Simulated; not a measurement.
# Pd5I2Al, RPBE +U: a self-consistent calculation at fixed positions

Program: an electronic-structure code (development build), plane waves with its own PAW datasets. The cell is strained, with displaced atoms. It was generated, and needn't be a real material.

## Input

Lengths are in Å, energies in eV and positions fractional. Keys for the starting density, mixing and convergence are left out.

```yaml
crystal:
  lattice:
    - [0.109688, 3.923806, -0.036714]
    - [3.934155, 0.109688, 0.018617]
    - [1.976989, 2.105358, -9.31804]
  atoms:
    - { symbol: Pd, position: [7.4e-05, 0.987607, 0.988142] }
    - { symbol: I, position: [0.237424, 0.141645, 0.619482] }
    - { symbol: I, position: [0.786512, 0.776119, 0.364128] }
    - { symbol: Pd, position: [0.642668, 0.082104, 0.847682] }
    - { symbol: Pd, position: [0.167392, 0.63653, 0.815424] }
    - { symbol: Pd, position: [0.437299, 0.94113, 0.17501] }
    - { symbol: Pd, position: [0.854505, 0.438021, 0.205058] }
    - { symbol: Al, position: [0.482012, 0.530747, 0.016546] }
kpoints:
  mp_grid: { grid: [5, 5, 2], shift: [0.5, 0.0, 0.5] }
magnetization:
  spin_polarized: true
scf:
  occupations: { method: fermi_dirac }
hamiltonian:
  pseudopotentials: { kind: paw }
  xc: rpbe
  hubbard:
    projectors: all-electron-ortho-atomic
    sites: [{ species: Pd, l: d, u_eff: 2.48 }]
basis:
  ecutwfc: 420
```

## Result

- Free energy: -50481.6194 eV per cell, -6310.2024 eV per atom (its zero depends on the PAW datasets)
- Energy extrapolated to zero smearing: -50481.5691 eV per cell
- Valence electrons: 127
- k-points at the start of the run: 25
- Spin: collinear, with every site's spin moment under 0.01 μB

Electrons near each atom are the smooth valence density's integral over a sphere (radii in Å: Pd 1.40, I 1.40, Al 1.40). The spheres may overlap, only waves up to 11 Å⁻¹ are summed, and the values aren't ionic charges.

| Atom | Electrons |
|---|---|
| Pd 1 | 18.14 |
| I 2 | 15.19 |
| I 3 | 15.47 |
| Pd 4 | 17.91 |
| Pd 5 | 17.73 |
| Pd 6 | 17.78 |
| Pd 7 | 17.91 |
| Al 8 | 2.58 |

Long-wave Fourier components of the smooth valence density, as its integral over the cell times exp(-iG·r), in electrons:

| h k l | d, Å | Re | Im |
|---|---|---|---|
| 0 0 1 | 9.307 | 26.8 | -2.10 |
| 0 0 2 | 4.654 | -21.1 | 6.67 |
| 0 1 0 | 3.853 | 25.2 | 7.21 |
| 1 0 1 | 3.850 | 29.4 | 5.18 |
| 0 1 1 | 3.837 | 22.0 | 8.54 |
| 1 0 0 | 3.820 | 10.2 | 3.96 |
| 1 0 2 | 3.342 | -11.1 | 2.33 |
| 0 1 -1 | 3.335 | 1.07 | -5.24 |
| 0 1 2 | 3.304 | -2.36 | -6.06 |
| 1 0 -1 | 3.285 | -18.1 | 0.77 |
| 0 0 3 | 3.103 | -16.3 | 14.0 |
| 1 1 1 | 2.856 | -10.4 | 22.1 |
| 1 1 2 | 2.735 | -22.4 | 11.2 |
| 1 0 3 | 2.725 | 20.5 | 1.19 |

This state isn't known to be the ground state.
